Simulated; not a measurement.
# Na2SO4F, r2SCAN: a self-consistent calculation at fixed positions

Program: an electronic-structure code (development build), plane waves with its own PAW datasets. The cell is a crystal's, with a point defect. It was generated, and needn't be a real material.

## Input

Lengths are in Å, energies in eV and positions fractional. Keys for the starting density, mixing and convergence are left out.

```yaml
crystal:
  lattice:
    - [4.89984, -0.000491, -0.001304]
    - [-0.154402, 4.913222, 0.002884]
    - [-0.155198, -0.15648, 4.888048]
  atoms:
    - { symbol: Na, position: [0.986777, 0.491002, 0.469816] }
    - { symbol: Na, position: [0.489266, 0.004431, 0.484896] }
    - { symbol: S, position: [0.511543, 0.495648, 0.501528] }
    - { symbol: O, position: [0.31449, 0.309766, 0.315665] }
    - { symbol: O, position: [0.69229, 0.679455, 0.319221] }
    - { symbol: O, position: [0.349658, 0.648828, 0.680064] }
    - { symbol: O, position: [0.677951, 0.297936, 0.661558] }
    - { symbol: F, position: [0.982915, 0.987528, 0.994523] }
kpoints:
  mp_grid: { grid: [4, 4, 4], shift: [0.5, 0.5, 0.0] }
magnetization:
  spin_polarized: false
scf:
  occupations: { method: methfessel_paxton, width: 0.0528 }
  lower_state_search: "off"
hamiltonian:
  pseudopotentials: { kind: paw }
  xc: r2scan
total_charge: 2
basis:
  ecutwfc: 500
```

## Result

- Free energy: -6960.0803 eV per cell, -870.0100 eV per atom (its zero depends on the PAW datasets)
- Energy extrapolated to zero smearing: -6960.0796 eV per cell
- Valence electrons: 53
- k-points at the start of the run: 32
- Spin: not polarised

Electrons near each atom are the smooth valence density's integral over a sphere (radii in Å: Na 1.40, S 1.32, O 0.95, F 0.96). The spheres may overlap, only waves up to 11 Å⁻¹ are summed, and the values aren't ionic charges.

| Atom | Electrons |
|---|---|
| Na 1 | 9.20 |
| Na 2 | 9.27 |
| S 3 | 9.57 |
| O 4 | 5.64 |
| O 5 | 5.66 |
| O 6 | 5.87 |
| O 7 | 5.75 |
| F 8 | 6.22 |

Long-wave Fourier components of the smooth valence density, as its integral over the cell times exp(-iG·r), in electrons:

| h k l | d, Å | Re | Im |
|---|---|---|---|
| 0 1 0 | 4.911 | -6.59 | -1.21 |
| 1 0 0 | 4.895 | -7.08 | 1.64 |
| 0 0 1 | 4.888 | -22.2 | -2.25 |
| 1 -1 0 | 3.525 | -1.11 | -0.20 |
| 0 1 -1 | 3.520 | 11.8 | 1.34 |
| 1 0 -1 | 3.517 | 12.4 | 1.09 |
| 1 1 0 | 3.412 | -2.96 | 0.32 |
| 0 1 1 | 3.411 | 11.8 | 2.33 |
| 1 0 1 | 3.403 | 12.1 | -1.98 |
| 1 -1 -1 | 2.861 | 16.4 | 10.6 |
| 1 1 -1 | 2.858 | 15.1 | -12.9 |
| 1 -1 1 | 2.857 | 13.0 | -8.26 |
| 1 1 1 | 2.741 | 13.2 | 16.3 |
| 0 2 0 | 2.455 | 9.00 | -0.65 |

This state isn't known to be the ground state.
